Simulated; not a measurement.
# K4O5Cs2Mn2F, a composed functional: a self-consistent calculation at fixed positions

Program: an electronic-structure code (development build), plane waves with its own PAW datasets. The cell is a crystal's, with a point defect. It was generated, and needn't be a real material.

## Input

Lengths are in Å, energies in eV and positions fractional. Keys for the starting density, mixing and convergence are left out.

```yaml
crystal:
  lattice:
    - [3.62516, 5.743842, -0.014523]
    - [3.555008, -5.700253, 0.012679]
    - [0.219948, 0.018034, -7.075369]
  atoms:
    - { symbol: K, position: [0.789295, 0.222378, 0.010001] }
    - { symbol: K, position: [0.223147, 0.775955, 0.001635] }
    - { symbol: O, position: [0.588478, 0.874778, 0.77763] }
    - { symbol: O, position: [0.125326, 0.410618, 0.222529] }
    - { symbol: O, position: [0.424759, 0.167241, 0.231054] }
    - { symbol: O, position: [0.857568, 0.572633, 0.777498] }
    - { symbol: Cs, position: [0.32261, 0.327633, 0.811467] }
    - { symbol: Cs, position: [0.679077, 0.660306, 0.196734] }
    - { symbol: Mn, position: [0.206031, 0.189767, 0.328988] }
    - { symbol: Mn, position: [0.812351, 0.802865, 0.677541] }
    - { symbol: O, position: [0.99462, 0.996424, 0.489695] }
    - { symbol: K, position: [0.237816, 0.749833, 0.508904] }
    - { symbol: K, position: [0.741223, 0.24321, 0.500465] }
    - { symbol: F, position: [0.981783, 0.533181, 0.286409] }
kpoints:
  mp_grid: { grid: [3, 3, 3], shift: [0.0, 0.0, 0.0] }
magnetization:
  spin_polarized: false
scf:
  occupations: { method: fermi_dirac }
  lower_state_search: "off"
hamiltonian:
  pseudopotentials: { kind: paw }
  xc: { exchange: { rpw86: 0.11, rpbe: 0.89 }, correlation: lyp }
basis:
  ecutwfc: 420
```

## Result

- Free energy: -29017.9381 eV per cell, -2072.7099 eV per atom (its zero depends on the PAW datasets)
- Energy extrapolated to zero smearing: -29017.7215 eV per cell
- Valence electrons: 121
- k-points at the start of the run: 14
- Spin: not polarised

Electrons near each atom are the smooth valence density's integral over a sphere (radii in Å: K 1.40, O 0.95, Cs 1.40, Mn 1.40, F 0.96). The spheres may overlap, only waves up to 11 Å⁻¹ are summed, and the values aren't ionic charges.

| Atom | Electrons |
|---|---|
| K 1 | 7.89 |
| K 2 | 7.88 |
| O 3 | 5.57 |
| O 4 | 5.61 |
| O 5 | 5.68 |
| O 6 | 5.60 |
| Cs 7 | 6.71 |
| Cs 8 | 6.74 |
| Mn 9 | 15.64 |
| Mn 10 | 15.12 |
| O 11 | 5.68 |
| K 12 | 7.90 |
| K 13 | 7.89 |
| F 14 | 6.80 |

Long-wave Fourier components of the smooth valence density, as its integral over the cell times exp(-iG·r), in electrons:

| h k l | d, Å | Re | Im |
|---|---|---|---|
| 0 0 1 | 7.075 | -11.3 | -6.94 |
| 1 0 0 | 6.113 | 16.3 | 1.33 |
| 0 1 0 | 6.047 | 1.65 | 0.14 |
| 1 -1 0 | 5.722 | 6.46 | -5.01 |
| 1 0 1 | 4.694 | -33.7 | -5.29 |
| 0 1 1 | 4.652 | -33.9 | 6.19 |
| 1 0 -1 | 4.560 | 14.3 | 5.70 |
| 0 1 -1 | 4.544 | 17.0 | -6.77 |
| 1 -1 1 | 4.459 | -14.7 | 7.33 |
| 1 -1 -1 | 4.439 | -8.17 | -2.07 |
| 1 1 0 | 3.588 | -18.2 | 2.46 |
| 0 0 2 | 3.538 | -15.2 | 3.07 |
| 2 -1 0 | 3.385 | -0.83 | -2.84 |
| 1 -2 0 | 3.352 | 11.3 | 4.47 |

This state isn't known to be the ground state.
